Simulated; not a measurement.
# Cd4As6I2, a composed functional: a self-consistent calculation at fixed positions

Program: an electronic-structure code (development build), plane waves with its own PAW datasets. The cell matches entry 9011252 of the Crystallography Open Database, at 1.000 times its volume per atom.

## Input

Lengths are in Å, energies in eV and positions fractional. Keys for the starting density, mixing and convergence are left out.

```yaml
crystal:
  lattice:
    - [4.218652, 4.797742, 0.0]
    - [4.218652, -4.797742, 0.0]
    - [1.469827, 0.0, -7.816228]
  atoms:
    - { symbol: Cd, position: [0.3895, 0.1007, 0.71] }
    - { symbol: Cd, position: [0.8993, 0.6105, 0.79] }
    - { symbol: Cd, position: [0.6105, 0.8993, 0.29] }
    - { symbol: Cd, position: [0.1007, 0.3895, 0.21] }
    - { symbol: As, position: [0.1715, 0.0771, 0.0307] }
    - { symbol: As, position: [0.9229, 0.8285, 0.4693] }
    - { symbol: As, position: [0.8285, 0.9229, 0.9693] }
    - { symbol: As, position: [0.0771, 0.1715, 0.5307] }
    - { symbol: As, position: [0.7905, 0.2095, 0.75] }
    - { symbol: As, position: [0.2095, 0.7905, 0.25] }
    - { symbol: I, position: [0.3736, 0.6264, 0.75] }
    - { symbol: I, position: [0.6264, 0.3736, 0.25] }
kpoints:
  mp_grid: { grid: [3, 3, 3], shift: [0.0, 0.0, 0.5] }
magnetization:
  spin_polarized: false
scf:
  occupations: { method: gaussian, width: 0.0588 }
  lower_state_search: "off"
hamiltonian:
  pseudopotentials: { kind: paw }
  xc: { exchange: pbe, correlation: lyp }
basis:
  ecutwfc: 420
```

## Result

- Free energy: -77161.0278 eV per cell, -6430.0856 eV per atom (its zero depends on the PAW datasets)
- Energy extrapolated to zero smearing: -77161.0278 eV per cell
- Valence electrons: 204
- k-points at the start of the run: 10
- Spin: not polarised

Electrons near each atom are the smooth valence density's integral over a sphere (radii in Å: Cd 1.40, As 1.40, I 1.40). The spheres may overlap, only waves up to 11 Å⁻¹ are summed, and the values aren't ionic charges.

| Atom | Electrons |
|---|---|
| Cd 1 | 18.76 |
| Cd 2 | 18.76 |
| Cd 3 | 18.76 |
| Cd 4 | 18.76 |
| As 5 | 14.16 |
| As 6 | 14.16 |
| As 7 | 14.16 |
| As 8 | 14.16 |
| As 9 | 14.17 |
| As 10 | 14.17 |
| I 11 | 15.12 |
| I 12 | 15.12 |

Long-wave Fourier components of the smooth valence density, as its integral over the cell times exp(-iG·r), in electrons:

| h k l | d, Å | Re | Im |
|---|---|---|---|
| 0 1 0 | 6.274 | 23.9 | 0.00 |
| 1 0 0 | 6.274 | 23.9 | 0.00 |
| 0 1 1 | 5.265 | 2.25 | 0.00 |
| 1 0 1 | 5.265 | -2.25 | 0.00 |
| 1 -1 0 | 4.798 | 3.08 | 0.00 |
| 0 1 -1 | 4.590 | -8.25 | 0.00 |
| 1 0 -1 | 4.590 | 8.25 | 0.00 |
| 1 1 0 | 4.146 | -14.0 | 0.00 |
| 1 -1 1 | 4.089 | 17.9 | 0.00 |
| 1 -1 -1 | 4.089 | -17.9 | 0.00 |
| 0 0 2 | 3.908 | -59.1 | 0.00 |
| 0 1 2 | 3.547 | 8.62 | 0.00 |
| 1 0 2 | 3.547 | 8.62 | 0.00 |
| 1 1 2 | 3.149 | -10.1 | 0.00 |

This state isn't known to be the ground state.
